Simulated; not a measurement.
# Ca2Pd2, a composed functional: a self-consistent calculation at fixed positions

Program: an electronic-structure code (development build), plane waves with its own PAW datasets. The cell is a known structure type with other elements put in, at an estimated volume. It was generated, and needn't be a real material.

## Input

Lengths are in Å, energies in eV and positions fractional. Keys for the starting density, mixing and convergence are left out.

```yaml
crystal:
  lattice:
    - [5.478739, 6.336082, 0.0]
    - [5.478739, -6.336082, 0.0]
    - [1.44989, 0.0, -5.979418]
  atoms:
    - { symbol: Ca, position: [0.375, 0.625, 0.75] }
    - { symbol: Ca, position: [0.625, 0.375, 0.25] }
    - { symbol: Pd, position: [0.0, 0.0, 0.0] }
    - { symbol: Pd, position: [0.0, 0.0, 0.5] }
kpoints:
  mp_grid: { grid: [2, 2, 2], shift: [0, 0, 0] }
magnetization:
  spin_polarized: false
scf:
  occupations: { method: fermi_dirac }
hamiltonian:
  pseudopotentials: { kind: paw }
  xc:
    exchange: pbe
    correlation: pbe
    exx: { coeff: 0.467, omega: 0.139 }
basis:
  ecutwfc: 420
```

## Result

The hybrid ran on the mesh above. Its free energy and density were then corrected to a 3×3×3 mesh, by adding the change that a PBE run showed between the two meshes.

- Free energy: -17585.3014 eV per cell, -4396.3253 eV per atom (its zero depends on the PAW datasets)
- Valence electrons: 56
- k-points at the start of the run: 6
- Spin: not polarised

Electrons near each atom are the smooth valence density's integral over a sphere (radii in Å: Ca 1.40, Pd 1.40). The spheres may overlap, only waves up to 11 Å⁻¹ are summed, and the values aren't ionic charges.

| Atom | Electrons |
|---|---|
| Ca 1 | 8.14 |
| Ca 2 | 8.14 |
| Pd 3 | 17.09 |
| Pd 4 | 17.09 |

Long-wave Fourier components of the smooth valence density, as its integral over the cell times exp(-iG·r), in electrons:

| h k l | d, Å | Re | Im |
|---|---|---|---|
| 0 1 0 | 8.153 | 21.7 | 0.00 |
| 1 0 0 | 8.153 | 21.7 | 0.00 |
| 1 -1 0 | 6.336 | 33.1 | 0.00 |
| 1 1 0 | 5.324 | 46.7 | 0.00 |
| 0 1 1 | 5.299 | -10.6 | 0.00 |
| 1 0 1 | 5.299 | 10.6 | 0.00 |
| 0 1 -1 | 4.454 | 9.84 | 0.00 |
| 1 0 -1 | 4.454 | -9.84 | 0.00 |
| 1 -1 1 | 4.349 | -13.7 | 0.00 |
| 1 -1 -1 | 4.349 | 13.7 | 0.00 |
| 0 2 0 | 4.076 | 28.6 | 0.00 |
| 2 0 0 | 4.076 | 28.6 | 0.00 |
| 1 -2 0 | 3.926 | 36.9 | 0.00 |
| 2 -1 0 | 3.926 | 36.9 | 0.00 |

This state isn't known to be the ground state.
